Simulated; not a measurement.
# O2Mn2I6, PBE: a self-consistent calculation at fixed positions

Program: an electronic-structure code (development build), plane waves with its own PAW datasets. The cell is a known structure type with other elements put in, then strained and with its atoms displaced. It was generated, and needn't be a real material.

## Input

Lengths are in Å, energies in eV and positions fractional. Keys for the starting density, mixing and convergence are left out.

```yaml
crystal:
  lattice:
    - [0.057687, 4.085051, 0.132268]
    - [8.956571, -1.916519, -0.292457]
    - [4.210966, -0.23626, -9.586844]
  atoms:
    - { symbol: O, position: [0.678577, 0.438857, 0.584738] }
    - { symbol: O, position: [0.251788, 0.523536, 0.431739] }
    - { symbol: Mn, position: [0.124366, 0.413862, 0.682173] }
    - { symbol: Mn, position: [0.835579, 0.629852, 0.297168] }
    - { symbol: I, position: [0.387529, 0.683894, 0.74187] }
    - { symbol: I, position: [0.676424, 0.302302, 0.270736] }
    - { symbol: I, position: [0.610559, 0.260761, 0.907165] }
    - { symbol: I, position: [0.37269, 0.790268, 0.055719] }
    - { symbol: I, position: [0.072213, 0.110859, 0.6362] }
    - { symbol: I, position: [0.961854, 0.895667, 0.35863] }
kpoints:
  mp_grid: { grid: [5, 3, 2], shift: [0.0, 0.0, 0.0] }
magnetization:
  spin_polarized: false
scf:
  occupations: { method: fermi_dirac }
  lower_state_search: "off"
hamiltonian:
  pseudopotentials: { kind: paw }
  xc: pbe
basis:
  ecutwfc: 420
```

## Result

- Free energy: -54001.2964 eV per cell, -5400.1296 eV per atom (its zero depends on the PAW datasets)
- Energy extrapolated to zero smearing: -54000.9596 eV per cell
- Valence electrons: 144
- k-points at the start of the run: 16
- Spin: not polarised

Electrons near each atom are the smooth valence density's integral over a sphere (radii in Å: O 0.95, Mn 1.40, I 1.40). The spheres may overlap, only waves up to 11 Å⁻¹ are summed, and the values aren't ionic charges.

| Atom | Electrons |
|---|---|
| O 1 | 5.32 |
| O 2 | 5.29 |
| Mn 3 | 13.93 |
| Mn 4 | 13.73 |
| I 5 | 14.95 |
| I 6 | 14.91 |
| I 7 | 14.94 |
| I 8 | 14.95 |
| I 9 | 14.91 |
| I 10 | 14.95 |

Long-wave Fourier components of the smooth valence density, as its integral over the cell times exp(-iG·r), in electrons:

| h k l | d, Å | Re | Im |
|---|---|---|---|
| 0 0 1 | 9.463 | -15.6 | 2.95 |
| 0 1 0 | 8.127 | -16.9 | 0.22 |
| 0 1 1 | 8.107 | 23.3 | -1.79 |
| 0 1 -1 | 5.171 | -10.4 | 8.97 |
| 0 1 2 | 5.155 | 13.4 | 0.81 |
| 0 0 2 | 4.731 | -28.0 | 2.55 |
| 0 2 1 | 4.493 | -18.9 | 7.94 |
| 0 2 0 | 4.064 | -22.7 | 6.57 |
| 0 2 2 | 4.054 | -0.14 | 0.83 |
| 1 0 0 | 4.005 | 2.30 | 0.91 |
| 1 -1 0 | 3.907 | -6.94 | -2.76 |
| 1 -1 -1 | 3.841 | 6.38 | -2.16 |
| 1 0 1 | 3.745 | -2.01 | -5.98 |
| 1 0 -1 | 3.634 | -60.2 | 6.08 |

This state isn't known to be the ground state.
